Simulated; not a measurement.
# Pb2Cl2F2, r2SCAN: a self-consistent calculation at fixed positions

Program: an electronic-structure code (development build), plane waves with its own PAW datasets. The cell matches entry 1011046 of the Crystallography Open Database, at 0.996 times its volume per atom.

## Input

Lengths are in Å, energies in eV and positions fractional. Keys for the starting density, mixing and convergence are left out.

```yaml
crystal:
  lattice:
    - [4.083793, 0.0, 0.0]
    - [0.0, 4.083793, 0.0]
    - [0.0, 0.0, 7.199059]
  atoms:
    - { symbol: Pb, position: [0.0, 0.5, 0.205] }
    - { symbol: Pb, position: [0.5, 0.0, 0.795] }
    - { symbol: Cl, position: [0.0, 0.5, 0.65] }
    - { symbol: Cl, position: [0.5, 0.0, 0.35] }
    - { symbol: F, position: [0.5, 0.5, 0.0] }
    - { symbol: F, position: [0.0, 0.0, 0.0] }
kpoints:
  mp_grid: { grid: [5, 5, 3], shift: [0.0, 0.0, 0.0] }
magnetization:
  spin_polarized: false
scf:
  occupations: { method: fermi_dirac }
  lower_state_search: "off"
hamiltonian:
  pseudopotentials: { kind: paw }
  xc: r2scan
basis:
  ecutwfc: 500
```

## Result

- Free energy: -27634.6574 eV per cell, -4605.7762 eV per atom (its zero depends on the PAW datasets)
- Energy extrapolated to zero smearing: -27634.6574 eV per cell
- Valence electrons: 56
- k-points at the start of the run: 12
- Spin: not polarised

Electrons near each atom are the smooth valence density's integral over a sphere (radii in Å: Pb 1.40, Cl 1.28, F 0.96). The spheres may overlap, only waves up to 11 Å⁻¹ are summed, and the values aren't ionic charges.

| Atom | Electrons |
|---|---|
| Pb 1 | 11.73 |
| Pb 2 | 11.73 |
| Cl 3 | 6.23 |
| Cl 4 | 6.23 |
| F 5 | 6.72 |
| F 6 | 6.72 |

Long-wave Fourier components of the smooth valence density, as its integral over the cell times exp(-iG·r), in electrons:

| h k l | d, Å | Re | Im |
|---|---|---|---|
| 0 0 1 | 7.199 | 12.9 | 0.00 |
| 0 0 2 | 3.599 | -5.52 | 0.00 |
| 0 1 1 | 3.552 | 0.00 | 9.53 |
| 0 1 -1 | 3.552 | 0.00 | -9.53 |
| 1 0 1 | 3.552 | 0.00 | -9.53 |
| 1 0 -1 | 3.552 | 0.00 | 9.53 |
| 1 1 0 | 2.888 | -10.2 | 0.00 |
| 1 -1 0 | 2.888 | -10.2 | 0.00 |
| 0 1 2 | 2.700 | 0.00 | 12.7 |
| 0 1 -2 | 2.700 | 0.00 | -12.7 |
| 1 0 2 | 2.700 | 0.00 | -12.7 |
| 1 0 -2 | 2.700 | 0.00 | 12.7 |
| 1 1 1 | 2.680 | 10.1 | 0.00 |
| 1 1 -1 | 2.680 | 10.1 | 0.00 |

This state isn't known to be the ground state.
